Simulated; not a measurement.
# Ca2Sn2Si2O10Se, r2SCAN: a self-consistent calculation at fixed positions

Program: an electronic-structure code (development build), plane waves with its own PAW datasets. The cell is a crystal's, with a point defect. It was generated, and needn't be a real material.

## Input

Lengths are in Å, energies in eV and positions fractional. Keys for the starting density, mixing and convergence are left out.

```yaml
crystal:
  lattice:
    - [-7.511899, 0.132798, -0.045133]
    - [-1.286621, -4.640413, 3.201464]
    - [-1.451687, 4.726231, 3.254804]
  atoms:
    - { symbol: Ca, position: [0.746067, 0.853072, 0.161772] }
    - { symbol: Ca, position: [0.242716, 0.17166, 0.83653] }
    - { symbol: Sn, position: [0.49766, 0.481037, 0.491836] }
    - { symbol: Sn, position: [0.001264, 0.50352, 0.499599] }
    - { symbol: Si, position: [0.244688, 0.798037, 0.169642] }
    - { symbol: Si, position: [0.754704, 0.184888, 0.826348] }
    - { symbol: O, position: [0.250811, 0.417424, 0.597166] }
    - { symbol: O, position: [0.749368, 0.584798, 0.399095] }
    - { symbol: O, position: [0.084578, 0.118226, 0.249659] }
    - { symbol: O, position: [0.406533, 0.755112, 0.900431] }
    - { symbol: O, position: [0.908049, 0.885946, 0.740499] }
    - { symbol: O, position: [0.589573, 0.245156, 0.105999] }
    - { symbol: O, position: [0.632471, 0.175977, 0.605423] }
    - { symbol: O, position: [0.865048, 0.40647, 0.807636] }
    - { symbol: O, position: [0.361629, 0.826822, 0.398462] }
    - { symbol: O, position: [0.129628, 0.597763, 0.162923] }
    - { symbol: Se, position: [0.178009, 0.660013, 0.870909] }
kpoints:
  mp_grid: { grid: [3, 4, 4], shift: [0.5, 0.5, 0.0] }
magnetization:
  spin_polarized: false
scf:
  occupations: { method: cold, width: 0.1652 }
  lower_state_search: "off"
hamiltonian:
  pseudopotentials: { kind: paw }
  xc: r2scan
basis:
  ecutwfc: 500
```

## Result

- Free energy: -28162.1444 eV per cell, -1656.5967 eV per atom (its zero depends on the PAW datasets)
- Energy extrapolated to zero smearing: -28162.1389 eV per cell
- Valence electrons: 132
- k-points at the start of the run: 24
- Spin: not polarised

Electrons near each atom are the smooth valence density's integral over a sphere (radii in Å: Ca 1.40, Sn 1.40, Si 1.40, O 0.95, Se 1.40). The spheres may overlap, only waves up to 11 Å⁻¹ are summed, and the values aren't ionic charges.

| Atom | Electrons |
|---|---|
| Ca 1 | 8.37 |
| Ca 2 | 8.45 |
| Sn 3 | 12.47 |
| Sn 4 | 12.41 |
| Si 5 | 6.87 |
| Si 6 | 5.85 |
| O 7 | 5.99 |
| O 8 | 5.68 |
| O 9 | 5.71 |
| O 10 | 5.87 |
| O 11 | 5.80 |
| O 12 | 5.81 |
| O 13 | 5.74 |
| O 14 | 5.82 |
| O 15 | 5.70 |
| O 16 | 5.98 |
| Se 17 | 17.07 |

Long-wave Fourier components of the smooth valence density, as its integral over the cell times exp(-iG·r), in electrons:

| h k l | d, Å | Re | Im |
|---|---|---|---|
| 1 0 0 | 6.931 | 7.07 | -13.1 |
| 0 0 1 | 5.353 | -6.88 | 9.75 |
| 0 1 0 | 5.295 | -24.5 | 10.1 |
| 1 0 1 | 5.150 | 15.6 | -3.61 |
| 1 1 0 | 4.987 | 4.43 | 14.1 |
| 0 1 -1 | 4.681 | 14.3 | 14.4 |
| 1 -1 1 | 3.931 | -10.4 | -6.04 |
| 1 1 -1 | 3.830 | 13.6 | 2.75 |
| 1 -1 0 | 3.707 | -14.3 | 1.08 |
| 1 0 -1 | 3.683 | -3.81 | -13.0 |
| 1 1 1 | 3.492 | -3.80 | 9.97 |
| 2 0 1 | 3.489 | -29.2 | -14.2 |
| 2 0 0 | 3.466 | -7.98 | -9.95 |
| 2 1 0 | 3.403 | -19.4 | -2.80 |

This state isn't known to be the ground state.
